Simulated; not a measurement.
# SF5Rb2KCr, PBE +U: a self-consistent calculation at fixed positions

Program: an electronic-structure code (development build), plane waves with its own PAW datasets. The cell is a crystal's, with a point defect. It was generated, and needn't be a real material.

## Input

Lengths are in Å, energies in eV and positions fractional. Keys for the starting density, mixing and convergence are left out.

```yaml
crystal:
  lattice:
    - [-0.023366, 4.398157, 4.463361]
    - [4.408997, 0.008567, 4.431428]
    - [4.450141, 4.407367, -0.032576]
  atoms:
    - { symbol: S, position: [0.791184, 0.21755, 0.20675] }
    - { symbol: F, position: [0.22404, 0.789438, 0.198701] }
    - { symbol: F, position: [0.221042, 0.774107, 0.791756] }
    - { symbol: F, position: [0.807266, 0.204972, 0.775354] }
    - { symbol: F, position: [0.212358, 0.231976, 0.752616] }
    - { symbol: F, position: [0.779562, 0.79417, 0.207286] }
    - { symbol: Rb, position: [0.256891, 0.230109, 0.260171] }
    - { symbol: Rb, position: [0.759285, 0.732449, 0.758803] }
    - { symbol: K, position: [0.493309, 0.517463, 0.496412] }
    - { symbol: Cr, position: [0.991436, 0.992121, 0.000523], spin: 3.0 }
kpoints:
  mp_grid: { grid: [4, 4, 4], shift: [0.5, 0.0, 0.0] }
magnetization:
  spin_polarized: true
scf:
  occupations: { method: fermi_dirac }
  lower_state_search: "off"
hamiltonian:
  pseudopotentials: { kind: paw }
  xc: pbe
  hubbard:
    projectors: all-electron-ortho-atomic
    sites: [{ species: Cr, l: d, u_eff: 2.04 }]
total_charge: 1
basis:
  ecutwfc: 420
```

## Result

- Free energy: -16405.9704 eV per cell, -1640.5970 eV per atom (its zero depends on the PAW datasets)
- Energy extrapolated to zero smearing: -16405.9661 eV per cell
- Valence electrons: 81
- k-points at the start of the run: 32
- Spin: collinear
- Total spin moment of the cell: about 1.0 μB

Electrons near each atom are the smooth valence density's integral over a sphere (radii in Å: S 1.32, F 0.96, Rb 1.40, K 1.40, Cr 1.40). The spheres may overlap, only waves up to 11 Å⁻¹ are summed, and the values aren't ionic charges. The spin moments are the program's own, from other spheres that don't overlap.

| Atom | Electrons | Spin moment, μB |
|---|---|---|
| S 1 | 5.53 | -0.32 |
| F 2 | 6.70 | 0.02 |
| F 3 | 6.69 | -0.02 |
| F 4 | 6.72 | 0.03 |
| F 5 | 6.66 | -0.01 |
| F 6 | 6.72 | 0.03 |
| Rb 7 | 7.44 | -0.01 |
| Rb 8 | 7.44 | -0.01 |
| K 9 | 7.95 | 0.00 |
| Cr 10 | 14.90 | 1.39 |

Eigenvalues of the Hubbard occupation matrices (spin up; spin down):

- Cr 10 3d: 0.32 0.51 0.57 0.62 0.97; 0.14 0.22 0.23 0.27 0.42

Long-wave Fourier components of the smooth valence density, as its integral over the cell times exp(-iG·r), in electrons:

| h k l | d, Å | Re | Im |
|---|---|---|---|
| 0 0 1 | 5.152 | 12.4 | 2.29 |
| 1 0 0 | 5.137 | 13.1 | -2.10 |
| 1 1 1 | 5.102 | 13.3 | 3.59 |
| 0 1 0 | 5.089 | 12.5 | 3.22 |
| 1 1 0 | 4.463 | 17.0 | -0.53 |
| 0 1 1 | 4.441 | 21.5 | 1.63 |
| 1 0 1 | 4.399 | 17.5 | 3.95 |
| 1 0 -1 | 3.171 | 16.7 | -1.10 |
| 0 1 -1 | 3.133 | 11.5 | 4.61 |
| 2 1 1 | 3.133 | 12.0 | 0.64 |
| 1 1 2 | 3.131 | 17.0 | 2.90 |
| 1 2 1 | 3.126 | 16.6 | 2.84 |
| 1 -1 0 | 3.119 | 16.9 | 1.23 |
| 1 1 -1 | 2.698 | 3.44 | -0.88 |

This state isn't known to be the ground state.
